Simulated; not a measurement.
# Na2As4In2K8F8O2Te2, r2SCAN: a self-consistent calculation at fixed positions

Program: an electronic-structure code (development build), plane waves with its own PAW datasets. The cell is a stack of two films. It was generated, and needn't be a real material.

## Input

Lengths are in Å, energies in eV and positions fractional. Keys for the starting density, mixing and convergence are left out.

```yaml
crystal:
  lattice:
    - [8.258438, 0.114584, 0.050876]
    - [2.454454, -6.193335, -0.157743]
    - [0.083262, 0.394021, 13.752787]
  atoms:
    - { symbol: Na, position: [0.991978, 0.372165, 0.376526] }
    - { symbol: Na, position: [0.153091, 0.272667, 0.129138] }
    - { symbol: As, position: [0.406709, 0.864802, 0.054802] }
    - { symbol: As, position: [0.744625, 0.770792, 0.462237] }
    - { symbol: As, position: [0.908937, 0.133178, 0.207444] }
    - { symbol: As, position: [0.262381, 0.500403, 0.303947] }
    - { symbol: In, position: [0.169027, 0.767694, 0.128126] }
    - { symbol: In, position: [0.975438, 0.848141, 0.380159] }
    - { symbol: K, position: [0.794825, 0.696345, 0.163739] }
    - { symbol: K, position: [0.365897, 0.934109, 0.33526] }
    - { symbol: K, position: [0.537079, 0.326419, 0.091658] }
    - { symbol: K, position: [0.625225, 0.31222, 0.416641] }
    - { symbol: K, position: [0.083375, 0.221234, 0.911255] }
    - { symbol: K, position: [0.38554, 0.084436, 0.703472] }
    - { symbol: F, position: [0.466979, 0.280566, 0.8247] }
    - { symbol: F, position: [0.027511, 0.982235, 0.617225] }
    - { symbol: F, position: [0.018486, 0.526449, 0.789507] }
    - { symbol: F, position: [0.447372, 0.777813, 0.574097] }
    - { symbol: F, position: [0.011844, 0.98672, 0.785148] }
    - { symbol: F, position: [0.455269, 0.299218, 0.581277] }
    - { symbol: F, position: [0.457918, 0.76804, 0.827064] }
    - { symbol: F, position: [0.023695, 0.516516, 0.618615] }
    - { symbol: O, position: [0.68151, 0.398623, 0.915659] }
    - { symbol: O, position: [0.767277, 0.877953, 0.700548] }
    - { symbol: K, position: [0.742378, 0.887707, 0.91661] }
    - { symbol: K, position: [0.739852, 0.372139, 0.698709] }
    - { symbol: Te, position: [0.430525, 0.534029, 0.914081] }
    - { symbol: Te, position: [0.03648, 0.736552, 0.709237] }
kpoints:
  mp_grid: { grid: [3, 3, 2], shift: [0.5, 0.5, 0.5] }
magnetization:
  spin_polarized: false
scf:
  occupations: { method: fermi_dirac }
  lower_state_search: "off"
hamiltonian:
  pseudopotentials: { kind: paw }
  xc: r2scan
total_charge: -1
basis:
  ecutwfc: 500
```

## Result

- Free energy: -67604.7761 eV per cell, -2414.4563 eV per atom (its zero depends on the PAW datasets)
- Energy extrapolated to zero smearing: -67604.6186 eV per cell
- Valence electrons: 277
- k-points at the start of the run: 9
- Spin: not polarised

Electrons near each atom are the smooth valence density's integral over a sphere (radii in Å: Na 1.40, As 1.40, In 1.40, K 1.40, F 0.96, O 0.95, Te 1.40). The spheres may overlap, only waves up to 11 Å⁻¹ are summed, and the values aren't ionic charges.

| Atom | Electrons |
|---|---|
| Na 1 | 8.31 |
| Na 2 | 8.36 |
| As 3 | 14.16 |
| As 4 | 13.87 |
| As 5 | 14.01 |
| As 6 | 13.97 |
| In 7 | 11.51 |
| In 8 | 11.48 |
| K 9 | 7.85 |
| K 10 | 7.83 |
| K 11 | 7.91 |
| K 12 | 7.84 |
| K 13 | 7.83 |
| K 14 | 7.90 |
| F 15 | 6.78 |
| F 16 | 6.71 |
| F 17 | 6.83 |
| F 18 | 6.62 |
| F 19 | 6.84 |
| F 20 | 6.68 |
| F 21 | 6.70 |
| F 22 | 6.78 |
| O 23 | 5.63 |
| O 24 | 5.52 |
| K 25 | 7.81 |
| K 26 | 7.78 |
| Te 27 | 14.30 |
| Te 28 | 14.77 |

Long-wave Fourier components of the smooth valence density, as its integral over the cell times exp(-iG·r), in electrons:

| h k l | d, Å | Re | Im |
|---|---|---|---|
| 0 0 1 | 13.736 | 6.62 | 8.31 |
| 1 0 0 | 7.717 | 12.0 | -8.37 |
| 0 0 2 | 6.868 | -23.9 | 2.21 |
| 1 0 1 | 6.821 | -31.8 | -29.7 |
| 1 0 -1 | 6.638 | -12.6 | -8.73 |
| 0 1 0 | 6.219 | -2.69 | 25.2 |
| 1 1 0 | 5.998 | 13.6 | 17.0 |
| 0 1 -1 | 5.789 | 3.85 | -6.57 |
| 1 1 -1 | 5.557 | 28.1 | -15.0 |
| 0 1 1 | 5.550 | -8.29 | -11.3 |
| 1 1 1 | 5.438 | 13.5 | -25.2 |
| 1 0 2 | 5.213 | -52.4 | -0.29 |
| 1 0 -2 | 5.051 | -31.4 | 23.3 |
| 0 1 -2 | 4.745 | -7.02 | 28.0 |

This state isn't known to be the ground state.
